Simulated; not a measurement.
# Ag2La2Sb4, r2SCAN: a self-consistent calculation at fixed positions

Program: an electronic-structure code (development build), plane waves with its own PAW datasets. The cell is strained, with displaced atoms. It was generated, and needn't be a real material.

## Input

Lengths are in Å, energies in eV and positions fractional. Keys for the starting density, mixing and convergence are left out.

```yaml
crystal:
  lattice:
    - [4.515862, 0.032053, -0.007598]
    - [0.032053, 4.362337, 0.01544]
    - [-0.018801, 0.038208, 10.892318]
  atoms:
    - { symbol: Ag, position: [0.748357, 0.24954, 4.0e-05] }
    - { symbol: Ag, position: [0.249728, 0.749412, 0.006064] }
    - { symbol: La, position: [0.253734, 0.235218, 0.761751] }
    - { symbol: La, position: [0.744194, 0.739142, 0.239522] }
    - { symbol: Sb, position: [0.258513, 0.250431, 0.322589] }
    - { symbol: Sb, position: [0.729016, 0.75898, 0.678929] }
    - { symbol: Sb, position: [0.743485, 0.247872, 0.501122] }
    - { symbol: Sb, position: [0.255089, 0.737375, 0.498578] }
kpoints:
  mp_grid: { grid: [4, 4, 2], shift: [0.5, 0.0, 0.0] }
magnetization:
  spin_polarized: false
scf:
  occupations: { method: fermi_dirac }
  lower_state_search: "off"
hamiltonian:
  pseudopotentials: { kind: paw }
  xc: r2scan
basis:
  ecutwfc: 500
```

## Result

- Free energy: -53733.9682 eV per cell, -6716.7460 eV per atom (its zero depends on the PAW datasets)
- Energy extrapolated to zero smearing: -53733.8980 eV per cell
- Valence electrons: 120
- k-points at the start of the run: 16
- Spin: not polarised

Electrons near each atom are the smooth valence density's integral over a sphere (radii in Å: Ag 1.40, La 1.40, Sb 1.40). The spheres may overlap, only waves up to 11 Å⁻¹ are summed, and the values aren't ionic charges.

| Atom | Electrons |
|---|---|
| Ag 1 | 17.96 |
| Ag 2 | 17.96 |
| La 3 | 8.19 |
| La 4 | 8.19 |
| Sb 5 | 13.30 |
| Sb 6 | 13.30 |
| Sb 7 | 13.21 |
| Sb 8 | 13.21 |

Long-wave Fourier components of the smooth valence density, as its integral over the cell times exp(-iG·r), in electrons:

| h k l | d, Å | Re | Im |
|---|---|---|---|
| 0 0 1 | 10.892 | -2.87 | -0.68 |
| 0 0 2 | 5.446 | 27.3 | -0.96 |
| 1 0 0 | 4.516 | -3.53 | -0.08 |
| 0 1 0 | 4.362 | 0.01 | -0.03 |
| 1 0 -1 | 4.176 | 10.0 | 0.81 |
| 1 0 1 | 4.166 | -6.96 | -0.62 |
| 0 1 1 | 4.059 | -6.73 | 1.65 |
| 0 1 -1 | 4.039 | 7.69 | -1.49 |
| 0 0 3 | 3.631 | 26.0 | -1.96 |
| 1 0 -2 | 3.482 | -15.4 | -0.67 |
| 1 0 2 | 3.470 | 16.6 | 0.52 |
| 0 1 2 | 3.416 | 16.2 | -0.59 |
| 0 1 -2 | 3.393 | -18.3 | 0.13 |
| 1 1 0 | 3.160 | 17.6 | 0.26 |

This state isn't known to be the ground state.
